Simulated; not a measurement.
# Tl2Au2P2Se6, PBE: a self-consistent calculation at fixed positions

Program: an electronic-structure code (development build), plane waves with its own PAW datasets. The cell is strained, with displaced atoms. It was generated, and needn't be a real material.

## Input

Lengths are in Å, energies in eV and positions fractional. Keys for the starting density, mixing and convergence are left out.

```yaml
crystal:
  lattice:
    - [6.098955, 3.367873, -0.089509]
    - [6.183627, -3.512468, 0.042588]
    - [-1.873468, -3.284705, -6.831699]
  atoms:
    - { symbol: Tl, position: [0.052138, 0.278489, 0.771152] }
    - { symbol: Tl, position: [0.941372, 0.721426, 0.246625] }
    - { symbol: Au, position: [0.243807, 0.765362, 0.99019] }
    - { symbol: Au, position: [0.770605, 0.247282, 0.00189] }
    - { symbol: P, position: [0.40051, 0.013158, 0.348566] }
    - { symbol: P, position: [0.634249, 0.978575, 0.643151] }
    - { symbol: Se, position: [0.428788, 0.212202, 0.189054] }
    - { symbol: Se, position: [0.565455, 0.775065, 0.804848] }
    - { symbol: Se, position: [0.992225, 0.813713, 0.673112] }
    - { symbol: Se, position: [0.501372, 0.707827, 0.319472] }
    - { symbol: Se, position: [0.033631, 0.177061, 0.33799] }
    - { symbol: Se, position: [0.505541, 0.293404, 0.684868] }
kpoints:
  mp_grid: { grid: [4, 3, 3], shift: [0.0, 0.0, 0.5] }
magnetization:
  spin_polarized: false
scf:
  occupations: { method: fermi_dirac }
  lower_state_search: "off"
hamiltonian:
  pseudopotentials: { kind: paw }
  xc: pbe
basis:
  ecutwfc: 420
```

## Result

- Free energy: -83512.4092 eV per cell, -6959.3674 eV per atom (its zero depends on the PAW datasets)
- Energy extrapolated to zero smearing: -83512.4087 eV per cell
- Valence electrons: 170
- k-points at the start of the run: 19
- Spin: not polarised

Electrons near each atom are the smooth valence density's integral over a sphere (radii in Å: Tl 1.40, Au 1.40, P 1.39, Se 1.40). The spheres may overlap, only waves up to 11 Å⁻¹ are summed, and the values aren't ionic charges.

| Atom | Electrons |
|---|---|
| Tl 1 | 11.15 |
| Tl 2 | 11.15 |
| Au 3 | 18.01 |
| Au 4 | 17.96 |
| P 5 | 6.01 |
| P 6 | 5.69 |
| Se 7 | 15.27 |
| Se 8 | 15.01 |
| Se 9 | 15.50 |
| Se 10 | 15.56 |
| Se 11 | 15.28 |
| Se 12 | 15.50 |

Long-wave Fourier components of the smooth valence density, as its integral over the cell times exp(-iG·r), in electrons:

| h k l | d, Å | Re | Im |
|---|---|---|---|
| 0 0 1 | 6.901 | 15.1 | 1.51 |
| 1 1 0 | 5.923 | 15.7 | -4.21 |
| 0 1 0 | 5.854 | 15.4 | 0.70 |
| 1 0 -1 | 5.640 | 6.13 | -1.03 |
| 1 0 0 | 5.252 | -8.69 | -1.24 |
| 1 1 -1 | 5.226 | 33.1 | -7.24 |
| 0 1 1 | 5.181 | -7.98 | -3.04 |
| 1 1 1 | 4.004 | 7.26 | 1.98 |
| 0 1 -1 | 3.981 | 2.70 | 0.14 |
| 1 0 -2 | 3.818 | 6.12 | -2.09 |
| 1 2 0 | 3.555 | 3.46 | 1.30 |
| 2 1 -1 | 3.479 | 5.83 | -0.65 |
| 1 0 1 | 3.470 | -12.4 | 0.48 |
| 0 0 2 | 3.451 | -35.9 | 3.58 |

This state isn't known to be the ground state.
